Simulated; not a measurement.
# LaRbO2, r2SCAN: a self-consistent calculation at fixed positions

Program: an electronic-structure code (development build), plane waves with its own PAW datasets. The cell is strained, with displaced atoms. It was generated, and needn't be a real material.

## Input

Lengths are in Å, energies in eV and positions fractional. Keys for the starting density, mixing and convergence are left out.

```yaml
crystal:
  lattice:
    - [3.61806, -0.002093, 0.076377]
    - [-1.810843, 3.275585, 0.027406]
    - [0.134938, -2.050404, 6.732568]
  atoms:
    - { symbol: La, position: [0.522638, 0.018257, 0.480368] }
    - { symbol: Rb, position: [0.991268, 0.060712, 0.033404] }
    - { symbol: O, position: [0.309477, 0.520766, 0.664214] }
    - { symbol: O, position: [0.816773, 0.570056, 0.339858] }
kpoints:
  mp_grid: { grid: [6, 6, 3], shift: [0.5, 0.0, 0.5] }
magnetization:
  spin_polarized: false
scf:
  occupations: { method: cold, width: 0.0284 }
  lower_state_search: "off"
hamiltonian:
  pseudopotentials: { kind: paw }
  xc: r2scan
basis:
  ecutwfc: 500
```

## Result

- Free energy: -10685.2217 eV per cell, -2671.3054 eV per atom (its zero depends on the PAW datasets)
- Energy extrapolated to zero smearing: -10685.2217 eV per cell
- Valence electrons: 32
- k-points at the start of the run: 54
- Spin: not polarised

Electrons near each atom are the smooth valence density's integral over a sphere (radii in Å: La 1.40, Rb 1.40, O 0.95). The spheres may overlap, only waves up to 11 Å⁻¹ are summed, and the values aren't ionic charges.

| Atom | Electrons |
|---|---|
| La 1 | 8.39 |
| Rb 2 | 7.49 |
| O 3 | 5.63 |
| O 4 | 5.74 |

Long-wave Fourier components of the smooth valence density, as the integral over the cell of the density times exp(-iG·r), in electrons:

| h k l | d, Å | Re | Im |
|---|---|---|---|
| 0 0 1 | 6.768 | -7.60 | -2.45 |
| 0 0 2 | 3.384 | 4.51 | -0.59 |
| 0 1 -1 | 3.211 | 3.69 | -0.72 |
| 0 1 0 | 3.151 | -0.59 | 0.52 |
| 1 0 0 | 3.151 | 0.30 | 0.80 |
| 1 -1 0 | 3.122 | 0.89 | 1.82 |
| 1 -1 1 | 3.039 | -0.18 | 2.41 |
| 1 0 -1 | 2.973 | 0.49 | 2.99 |
| 1 0 1 | 2.752 | 13.9 | -3.54 |
| 0 1 -2 | 2.702 | 11.6 | -2.36 |
| 1 -1 -1 | 2.668 | 12.7 | 0.96 |
| 0 1 1 | 2.599 | 4.76 | -3.46 |
| 1 -1 2 | 2.518 | 6.85 | -1.47 |
| 1 0 -2 | 2.431 | 6.47 | -0.08 |

This state isn't known to be the ground state.
